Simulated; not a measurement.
# Y6Al2N6, r2SCAN: a self-consistent calculation at fixed positions

Program: an electronic-structure code (development build), plane waves with its own PAW datasets. The cell is a known structure type with other elements put in, at an estimated volume. It was generated, and needn't be a real material.

## Input

Lengths are in Å, energies in eV and positions fractional. Keys for the starting density, mixing and convergence are left out.

```yaml
crystal:
  lattice:
    - [7.092487, 0.0, 0.0]
    - [0.0, 3.598638, 0.0]
    - [0.0, 0.0, 10.053309]
  atoms:
    - { symbol: "Y", position: [0.49213, 0.5, 0.19895] }
    - { symbol: "Y", position: [0.00787, 0.5, 0.19895] }
    - { symbol: "Y", position: [0.99213, 0.5, 0.80105] }
    - { symbol: "Y", position: [0.50787, 0.5, 0.80105] }
    - { symbol: "Y", position: [0.25, 0.0, 0.45824] }
    - { symbol: "Y", position: [0.75, 0.0, 0.54176] }
    - { symbol: Al, position: [0.25, 0.0, 0.0068] }
    - { symbol: Al, position: [0.75, 0.0, 0.9932] }
    - { symbol: "N", position: [0.4911, 0.5, 0.5655] }
    - { symbol: "N", position: [0.0089, 0.5, 0.5655] }
    - { symbol: "N", position: [0.9911, 0.5, 0.4345] }
    - { symbol: "N", position: [0.5089, 0.5, 0.4345] }
    - { symbol: "N", position: [0.25, 0.0, 0.2093] }
    - { symbol: "N", position: [0.75, 0.0, 0.7907] }
kpoints:
  mp_grid: { grid: [3, 5, 2], shift: [0.0, 0.5, 0.0] }
magnetization:
  spin_polarized: false
scf:
  occupations: { method: fermi_dirac }
  lower_state_search: "off"
hamiltonian:
  pseudopotentials: { kind: paw }
  xc: r2scan
basis:
  ecutwfc: 500
```

## Result

- Free energy: -26563.0855 eV per cell, -1897.3632 eV per atom (its zero depends on the PAW datasets)
- Energy extrapolated to zero smearing: -26563.0040 eV per cell
- Valence electrons: 102
- k-points at the start of the run: 12
- Spin: not polarised

Electrons near each atom are the smooth valence density's integral over a sphere (radii in Å: Y 1.40, Al 1.40, N 1.02). The spheres may overlap, only waves up to 11 Å⁻¹ are summed, and the values aren't ionic charges.

| Atom | Electrons |
|---|---|
| Y 1 | 8.86 |
| Y 2 | 8.86 |
| Y 3 | 8.86 |
| Y 4 | 8.86 |
| Y 5 | 8.81 |
| Y 6 | 8.81 |
| Al 7 | 2.10 |
| Al 8 | 2.10 |
| N 9 | 5.27 |
| N 10 | 5.27 |
| N 11 | 5.27 |
| N 12 | 5.27 |
| N 13 | 4.84 |
| N 14 | 4.84 |

Long-wave Fourier components of the smooth valence density, as its integral over the cell times exp(-iG·r), in electrons:

| h k l | d, Å | Re | Im |
|---|---|---|---|
| 0 0 1 | 10.053 | -16.7 | 0.00 |
| 1 0 1 | 5.795 | -14.7 | 0.00 |
| 1 0 -1 | 5.795 | 14.7 | 0.00 |
| 0 0 2 | 5.027 | -4.40 | 0.00 |
| 1 0 2 | 4.101 | 1.36 | 0.00 |
| 1 0 -2 | 4.101 | -1.36 | 0.00 |
| 0 1 0 | 3.599 | -18.2 | 0.00 |
| 2 0 0 | 3.546 | 17.8 | 0.00 |
| 0 1 1 | 3.388 | -1.98 | 0.00 |
| 0 1 -1 | 3.388 | -1.98 | 0.00 |
| 0 0 3 | 3.351 | -35.3 | 0.00 |
| 2 0 1 | 3.344 | 2.02 | 0.00 |
| 2 0 -1 | 3.344 | 2.02 | 0.00 |
| 1 1 1 | 3.057 | -8.86 | 0.00 |

This state isn't known to be the ground state.
